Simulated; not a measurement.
# Cl8Si4NO3, a composed functional: a self-consistent calculation at fixed positions

Program: an electronic-structure code (development build), plane waves with its own PAW datasets. The cell is a crystal's, with a point defect. It was generated, and needn't be a real material.

## Input

Lengths are in Å, energies in eV and positions fractional. Keys for the starting density, mixing and convergence are left out.

```yaml
crystal:
  lattice:
    - [5.855284, 0.001213, 0.000731]
    - [2.358421, 7.562236, 0.001426]
    - [1.225346, 1.440389, 7.755407]
  atoms:
    - { symbol: Cl, position: [0.426781, 0.716825, 0.10344] }
    - { symbol: Cl, position: [0.568313, 0.282664, 0.895734] }
    - { symbol: Cl, position: [0.87568, 0.881187, 0.210448] }
    - { symbol: Cl, position: [0.119464, 0.12212, 0.786103] }
    - { symbol: Si, position: [0.111024, 0.68386, 0.107037] }
    - { symbol: Si, position: [0.886658, 0.313208, 0.891546] }
    - { symbol: Cl, position: [0.284922, 0.119297, 0.328169] }
    - { symbol: Cl, position: [0.710902, 0.882803, 0.675742] }
    - { symbol: Cl, position: [0.756258, 0.331142, 0.415661] }
    - { symbol: Cl, position: [0.25754, 0.661889, 0.581397] }
    - { symbol: Si, position: [0.01848, 0.333272, 0.246197] }
    - { symbol: Si, position: [0.981566, 0.677312, 0.752866] }
    - { symbol: "N", position: [0.100079, 0.504359, 0.220758] }
    - { symbol: O, position: [0.897289, 0.501138, 0.770465] }
    - { symbol: O, position: [0.04647, 0.693487, 0.925795] }
    - { symbol: O, position: [0.948919, 0.302521, 0.0753] }
kpoints:
  mp_grid: { grid: [3, 3, 3], shift: [0.0, 0.5, 0.5] }
magnetization:
  spin_polarized: false
scf:
  occupations: { method: fermi_dirac, width: 0.0172 }
  lower_state_search: "off"
hamiltonian:
  pseudopotentials: { kind: paw }
  xc: { exchange: { b88: 0.84, slater: 0.16 }, correlation: lyp }
basis:
  ecutwfc: 420
```

## Result

- Free energy: -13226.6042 eV per cell, -826.6628 eV per atom (its zero depends on the PAW datasets)
- Energy extrapolated to zero smearing: -13226.5922 eV per cell
- Valence electrons: 95
- k-points at the start of the run: 14
- Spin: not polarised

Electrons near each atom are the smooth valence density's integral over a sphere (radii in Å: Cl 1.28, Si 1.40, N 1.02, O 0.95). The spheres may overlap, only waves up to 11 Å⁻¹ are summed, and the values aren't ionic charges.

| Atom | Electrons |
|---|---|
| Cl 1 | 6.36 |
| Cl 2 | 6.38 |
| Cl 3 | 6.32 |
| Cl 4 | 6.37 |
| Si 5 | 6.92 |
| Si 6 | 6.68 |
| Cl 7 | 6.31 |
| Cl 8 | 6.35 |
| Cl 9 | 6.40 |
| Cl 10 | 6.37 |
| Si 11 | 6.81 |
| Si 12 | 6.83 |
| N 13 | 5.37 |
| O 14 | 6.02 |
| O 15 | 6.12 |
| O 16 | 6.08 |

Long-wave Fourier components of the smooth valence density, as its integral over the cell times exp(-iG·r), in electrons:

| h k l | d, Å | Re | Im |
|---|---|---|---|
| 0 0 1 | 7.755 | 13.1 | 1.03 |
| 0 1 0 | 7.434 | -10.3 | -0.10 |
| 0 1 1 | 5.936 | -8.93 | -0.65 |
| 1 0 0 | 5.564 | 23.0 | 0.72 |
| 1 1 0 | 5.189 | -2.01 | -0.53 |
| 0 1 -1 | 4.935 | -1.47 | 1.09 |
| 1 1 1 | 4.822 | -1.95 | -0.38 |
| 1 0 1 | 4.739 | 2.07 | 0.67 |
| 1 0 -1 | 4.330 | 13.9 | -0.16 |
| 1 -1 0 | 3.964 | -14.3 | 0.08 |
| 1 1 -1 | 3.937 | 2.82 | 1.38 |
| 0 0 2 | 3.877 | -11.9 | -0.22 |
| 0 1 2 | 3.729 | 13.6 | 0.20 |
| 0 2 0 | 3.717 | -13.8 | -0.66 |

This state isn't known to be the ground state.
